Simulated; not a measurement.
# Cl8Ag2Ca2, r2SCAN: a self-consistent calculation at fixed positions

Program: an electronic-structure code (development build), plane waves with its own PAW datasets. The cell is a known structure type with other elements put in, at an estimated volume. It was generated, and needn't be a real material.

## Input

Lengths are in Å, energies in eV and positions fractional. Keys for the starting density, mixing and convergence are left out.

```yaml
crystal:
  lattice:
    - [0.0, 4.160415, 0.0]
    - [3.118516, -2.080208, 5.585801]
    - [10.296059, 2.080208, -5.585801]
  atoms:
    - { symbol: Cl, position: [0.3042, 0.1299, 0.1467] }
    - { symbol: Cl, position: [0.821, 0.3701, 0.3533] }
    - { symbol: Cl, position: [0.6958, 0.8701, 0.8533] }
    - { symbol: Cl, position: [0.179, 0.6299, 0.6467] }
    - { symbol: Cl, position: [0.2339, 0.3246, 0.9112] }
    - { symbol: Cl, position: [0.3205, 0.1754, 0.5888] }
    - { symbol: Cl, position: [0.7661, 0.6754, 0.0888] }
    - { symbol: Cl, position: [0.6795, 0.8246, 0.4112] }
    - { symbol: Ag, position: [0.7415, 0.25, 0.75] }
    - { symbol: Ag, position: [0.2585, 0.75, 0.25] }
    - { symbol: Ca, position: [0.0, 0.0, 0.0] }
    - { symbol: Ca, position: [0.5, 0.5, 0.5] }
kpoints:
  mp_grid: { grid: [5, 3, 2], shift: [0.5, 0.0, 0.0] }
magnetization:
  spin_polarized: false
scf:
  occupations: { method: gaussian, width: 0.055 }
  lower_state_search: "off"
hamiltonian:
  pseudopotentials: { kind: paw }
  xc: r2scan
basis:
  ecutwfc: 500
```

## Result

- Free energy: -27531.7898 eV per cell, -2294.3158 eV per atom (its zero depends on the PAW datasets)
- Energy extrapolated to zero smearing: -27531.7791 eV per cell
- Valence electrons: 114
- k-points at the start of the run: 16
- Spin: not polarised

Electrons near each atom are the smooth valence density's integral over a sphere (radii in Å: Cl 1.28, Ag 1.40, Ca 1.40). The spheres may overlap, only waves up to 11 Å⁻¹ are summed, and the values aren't ionic charges.

| Atom | Electrons |
|---|---|
| Cl 1 | 6.22 |
| Cl 2 | 6.22 |
| Cl 3 | 6.22 |
| Cl 4 | 6.22 |
| Cl 5 | 6.23 |
| Cl 6 | 6.23 |
| Cl 7 | 6.23 |
| Cl 8 | 6.23 |
| Ag 9 | 17.69 |
| Ag 10 | 17.69 |
| Ca 11 | 9.07 |
| Ca 12 | 9.07 |

Long-wave Fourier components of the smooth valence density, as its integral over the cell times exp(-iG·r), in electrons:

| h k l | d, Å | Re | Im |
|---|---|---|---|
| 0 0 2 | 5.856 | -13.2 | 0.00 |
| 0 1 1 | 5.643 | 47.4 | 0.00 |
| 0 1 -1 | 5.586 | -13.7 | 0.00 |
| 1 0 1 | 3.904 | -6.47 | 0.00 |
| 1 -1 0 | 3.904 | -6.47 | 0.00 |
| 1 0 0 | 3.899 | -3.68 | 0.00 |
| 1 -1 1 | 3.899 | 3.68 | 0.00 |
| 1 0 2 | 3.535 | -14.6 | 0.00 |
| 1 -1 -1 | 3.535 | 14.6 | 0.00 |
| 1 0 -1 | 3.524 | 32.1 | 0.00 |
| 1 -1 2 | 3.524 | 32.1 | 0.00 |
| 0 1 3 | 3.351 | -14.2 | 0.00 |
| 0 1 -3 | 3.315 | 19.6 | 0.00 |
| 0 2 0 | 3.198 | -24.4 | 0.00 |

This state isn't known to be the ground state.
